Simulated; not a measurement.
# Au2ZrIn, a composed functional: a self-consistent calculation at fixed positions

Program: an electronic-structure code (development build), plane waves with its own PAW datasets. The cell is a known structure type with other elements put in, at an estimated volume, with no exact symmetry. It was generated, and needn't be a real material.

## Input

Lengths are in Å, energies in eV and positions fractional. Keys for the starting density, mixing and convergence are left out.

```yaml
crystal:
  lattice:
    - [0.00277693, 3.2797993, 3.28055096]
    - [3.28178325, 0.00123229, 3.28209561]
    - [3.28218528, 3.28174496, 0.00083127]
  atoms:
    - { symbol: Au, position: [0.289616, 0.248855, 0.230261] }
    - { symbol: Au, position: [0.737187, 0.781611, 0.75163] }
    - { symbol: Zr, position: [0.9759, 0.00753, 0.021309] }
    - { symbol: In, position: [0.514566, 0.503036, 0.438925] }
kpoints:
  mp_grid: { grid: [5, 5, 5], shift: [0.5, 0.0, 0.0] }
magnetization:
  spin_polarized: false
scf:
  occupations: { method: fermi_dirac }
  lower_state_search: "off"
hamiltonian:
  pseudopotentials: { kind: paw }
  xc: { exchange: { slater: 0.86, pbe: 0.14 }, correlation: pbe }
basis:
  ecutwfc: 420
```

## Result

- Free energy: -35135.2400 eV per cell, -8783.8100 eV per atom (its zero depends on the PAW datasets)
- Energy extrapolated to zero smearing: -35135.2224 eV per cell
- Valence electrons: 63
- k-points at the start of the run: 63
- Spin: not polarised

Electrons near each atom are the smooth valence density's integral over a sphere (radii in Å: Au 1.40, Zr 1.40, In 1.40). The spheres may overlap, only waves up to 11 Å⁻¹ are summed, and the values aren't ionic charges.

| Atom | Electrons |
|---|---|
| Au 1 | 18.10 |
| Au 2 | 18.09 |
| Zr 3 | 10.16 |
| In 4 | 11.77 |

Long-wave Fourier components of the smooth valence density, as its integral over the cell times exp(-iG·r), in electrons:

| h k l | d, Å | Re | Im |
|---|---|---|---|
| 1 1 1 | 3.790 | -1.37 | -2.64 |
| 0 0 1 | 3.789 | 0.88 | -4.28 |
| 0 1 0 | 3.788 | 1.26 | -0.45 |
| 1 0 0 | 3.786 | -6.14 | 2.35 |
| 1 1 0 | 3.281 | -10.2 | 4.32 |
| 0 1 1 | 3.281 | -10.8 | 2.67 |
| 1 0 1 | 3.280 | -10.8 | 3.15 |
| 1 1 2 | 2.321 | 26.0 | 1.67 |
| 1 2 1 | 2.321 | 26.6 | -2.67 |
| 0 1 -1 | 2.320 | 26.7 | -4.56 |
| 2 1 1 | 2.319 | 26.6 | -2.05 |
| 1 0 -1 | 2.319 | 25.8 | -3.89 |
| 1 -1 0 | 2.318 | 26.6 | 0.57 |
| 1 2 2 | 1.979 | 1.68 | -3.81 |

This state isn't known to be the ground state.
